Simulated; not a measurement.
# GdCuGa3, a composed functional: a self-consistent calculation at fixed positions

Program: an electronic-structure code (development build), plane waves with its own PAW datasets. The cell is strained, with displaced atoms. It was generated, and needn't be a real material.

## Input

Lengths are in Å, energies in eV and positions fractional. Keys for the starting density, mixing and convergence are left out.

```yaml
crystal:
  lattice:
    - [-0.239228, 4.116352, -0.147151]
    - [4.038133, -0.239228, -0.063351]
    - [1.98045, 2.126702, -5.260007]
  atoms:
    - { symbol: Gd, position: [0.089272, 0.087052, 0.784782] }
    - { symbol: Cu, position: [0.553246, 0.55636, 0.952211] }
    - { symbol: Ga, position: [0.85241, 0.338101, 0.286093] }
    - { symbol: Ga, position: [0.374542, 0.867259, 0.269142] }
    - { symbol: Ga, position: [0.745543, 0.753445, 0.532999] }
kpoints:
  mp_grid: { grid: [5, 5, 4], shift: [0.0, 0.5, 0.0] }
magnetization:
  spin_polarized: false
scf:
  occupations: { method: fermi_dirac }
  lower_state_search: "off"
hamiltonian:
  pseudopotentials: { kind: paw }
  xc:
    exchange: { pbe: { weight: 1.0, kappa: 0.86, mu: 0.139 } }
    correlation: pbesol
basis:
  ecutwfc: 420
```

## Result

- Free energy: -27091.7941 eV per cell, -5418.3588 eV per atom (its zero depends on the PAW datasets)
- Energy extrapolated to zero smearing: -27091.3543 eV per cell
- Valence electrons: 76
- k-points at the start of the run: 51
- Spin: not polarised

Electrons near each atom are the smooth valence density's integral over a sphere (radii in Å: Gd 1.40, Cu 1.40, Ga 1.40). The spheres may overlap, only waves up to 11 Å⁻¹ are summed, and the values aren't ionic charges.

| Atom | Electrons |
|---|---|
| Gd 1 | 15.95 |
| Cu 2 | 18.91 |
| Ga 3 | 12.33 |
| Ga 4 | 12.28 |
| Ga 5 | 12.71 |

Long-wave Fourier components of the smooth valence density, as its integral over the cell times exp(-iG·r), in electrons:

| h k l | d, Å | Re | Im |
|---|---|---|---|
| 0 0 1 | 5.142 | 4.70 | -0.49 |
| 1 0 1 | 3.899 | -8.74 | -0.34 |
| 0 1 1 | 3.789 | -10.2 | -0.60 |
| 1 0 0 | 3.703 | -5.87 | 9.71 |
| 0 1 0 | 3.693 | -2.64 | 8.11 |
| 1 -1 0 | 3.051 | 16.2 | 1.85 |
| 1 0 2 | 2.729 | -15.7 | 13.0 |
| 1 1 1 | 2.708 | 13.4 | -5.34 |
| 0 1 2 | 2.657 | -14.7 | 12.0 |
| 1 -1 1 | 2.656 | 10.8 | 31.2 |
| 1 -1 -1 | 2.593 | 8.49 | -31.4 |
| 0 0 2 | 2.571 | -5.03 | 13.7 |
| 0 1 -1 | 2.560 | -10.9 | -6.35 |
| 1 0 -1 | 2.534 | -12.8 | -10.2 |

This state isn't known to be the ground state.
